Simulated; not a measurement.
# VO, a composed functional: a self-consistent calculation at fixed positions

Program: an electronic-structure code (development build), plane waves with its own PAW datasets. The cell is a known structure type with other elements put in, at an estimated volume. It was generated, and needn't be a real material.

## Input

Lengths are in Å, energies in eV and positions fractional. Keys for the starting density, mixing and convergence are left out.

```yaml
crystal:
  lattice:
    - [0.0, 2.07451, 2.07451]
    - [2.07451, 0.0, 2.07451]
    - [2.07451, 2.07451, 0.0]
  atoms:
    - { symbol: V, position: [0.0, 0.0, 0.0], spin: 2.0 }
    - { symbol: O, position: [0.5, 0.5, 0.5] }
kpoints:
  mp_grid: { grid: [7, 7, 7], shift: [0, 0, 0] }
magnetization:
  spin_polarized: true
scf:
  occupations: { method: fermi_dirac }
hamiltonian:
  pseudopotentials: { kind: paw }
  xc:
    exchange: pbe
    correlation: pbe
    exx: { coeff: 0.279, omega: 0.189 }
basis:
  ecutwfc: 420
```

## Result

- Free energy: -3479.8915 eV per cell, -1739.9458 eV per atom (its zero depends on the PAW datasets)
- Energy extrapolated to zero smearing: -3479.8894 eV per cell
- Valence electrons: 19
- k-points at the start of the run: 20
- Spin: collinear
- Total spin moment of the cell: about 3.0 μB

Electrons near each atom are the smooth valence density's integral over a sphere (radii in Å: V 1.40, O 0.95). The spheres may overlap, only waves up to 11 Å⁻¹ are summed, and the values aren't ionic charges. The spin moments are the program's own, from other spheres that don't overlap.

| Atom | Electrons | Spin moment, μB |
|---|---|---|
| V 1 | 12.85 | 2.21 |
| O 2 | 5.91 | 0.12 |

Long-wave Fourier components of the smooth valence density, as its integral over the cell times exp(-iG·r), in electrons:

| h k l | d, Å | Re | Im |
|---|---|---|---|
| 0 0 1 | 2.395 | 3.29 | 0.00 |
| 0 1 0 | 2.395 | 3.29 | 0.00 |
| 1 0 0 | 2.395 | 3.29 | 0.00 |
| 1 1 1 | 2.395 | 3.29 | 0.00 |
| 0 1 1 | 2.075 | 9.32 | 0.00 |
| 1 0 1 | 2.075 | 9.32 | 0.00 |
| 1 1 0 | 2.075 | 9.32 | 0.00 |
| 0 1 -1 | 1.467 | 5.39 | 0.00 |
| 1 0 -1 | 1.467 | 5.39 | 0.00 |
| 1 1 2 | 1.467 | 5.39 | 0.00 |
| 1 2 1 | 1.467 | 5.39 | 0.00 |
| 1 -1 0 | 1.467 | 5.39 | 0.00 |
| 2 1 1 | 1.467 | 5.39 | 0.00 |
| 0 1 2 | 1.251 | 1.41 | 0.00 |

This state isn't known to be the ground state.
